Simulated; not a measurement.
# O6Pb2TeMg, a composed functional: a self-consistent calculation at fixed positions

Program: an electronic-structure code (development build), plane waves with its own PAW datasets. The cell is a slab in vacuum. It was generated, and needn't be a real material.

## Input

Lengths are in Å, energies in eV and positions fractional. Keys for the starting density, mixing and convergence are left out.

```yaml
crystal:
  lattice:
    - [5.711577, 0.0, 0.0]
    - [0.008592, 5.670489, 0.0]
    - [0.0, 0.0, 19.25651949]
  atoms:
    - { symbol: O, position: [0.359071, 0.61111, 0.44560603] }
    - { symbol: O, position: [0.361005, 0.142555, 0.4463595] }
    - { symbol: O, position: [0.884792, 0.150989, 0.44952867] }
    - { symbol: O, position: [0.848875, 0.631147, 0.44748408] }
    - { symbol: O, position: [0.124081, 0.887748, 0.55128468] }
    - { symbol: O, position: [0.64585, 0.38141, 0.54760591] }
    - { symbol: Pb, position: [0.629638, 0.914095, 0.55859105] }
    - { symbol: Pb, position: [0.146992, 0.398693, 0.54814419] }
    - { symbol: Te, position: [0.616608, 0.371976, 0.44521308] }
    - { symbol: Mg, position: [0.135007, 0.858751, 0.44140895] }
kpoints:
  mp_grid: { grid: [3, 3, 1], shift: [0.0, 0.0, 0.0] }
magnetization:
  spin_polarized: false
scf:
  occupations: { method: fermi_dirac }
  lower_state_search: "off"
hamiltonian:
  pseudopotentials: { kind: paw }
  xc: { exchange: r2scan, correlation: pbe }
efield:
  axis: 3
  dipole_correction: true
basis:
  ecutwfc: 500
```

## Result

- Free energy: -36165.4213 eV per cell, -3616.5421 eV per atom (its zero depends on the PAW datasets)
- Energy extrapolated to zero smearing: -36165.4110 eV per cell
- Valence electrons: 90
- k-points at the start of the run: 5
- Spin: not polarised

Electrons near each atom are the smooth valence density's integral over a sphere (radii in Å: O 0.95, Pb 1.40, Te 1.40, Mg 1.40). The spheres may overlap, only waves up to 11 Å⁻¹ are summed, and the values aren't ionic charges.

| Atom | Electrons |
|---|---|
| O 1 | 5.72 |
| O 2 | 5.69 |
| O 3 | 5.64 |
| O 4 | 5.67 |
| O 5 | 5.50 |
| O 6 | 5.66 |
| Pb 7 | 11.64 |
| Pb 8 | 11.68 |
| Te 9 | 14.63 |
| Mg 10 | 9.45 |

Long-wave Fourier components of the smooth valence density, as its integral over the cell times exp(-iG·r), in electrons:

| h k l | d, Å | Re | Im |
|---|---|---|---|
| 0 0 1 | 19.256 | -83.9 | -3.99 |
| 0 0 2 | 9.628 | 67.0 | 7.44 |
| 0 0 3 | 6.419 | -43.1 | -9.87 |
| 1 0 0 | 5.712 | -3.88 | 1.49 |
| 0 1 0 | 5.670 | -4.16 | -4.90 |
| 1 0 1 | 5.476 | 3.56 | -0.53 |
| 1 0 -1 | 5.476 | 3.34 | -2.08 |
| 0 1 1 | 5.440 | 2.87 | 7.27 |
| 0 1 -1 | 5.440 | 5.31 | 2.25 |
| 1 0 2 | 4.912 | -2.55 | -0.61 |
| 1 0 -2 | 4.912 | -2.06 | 2.26 |
| 0 1 2 | 4.886 | -1.79 | -8.73 |
| 0 1 -2 | 4.886 | -5.95 | -0.01 |
| 0 0 4 | 4.814 | 16.7 | 10.9 |

This state isn't known to be the ground state.
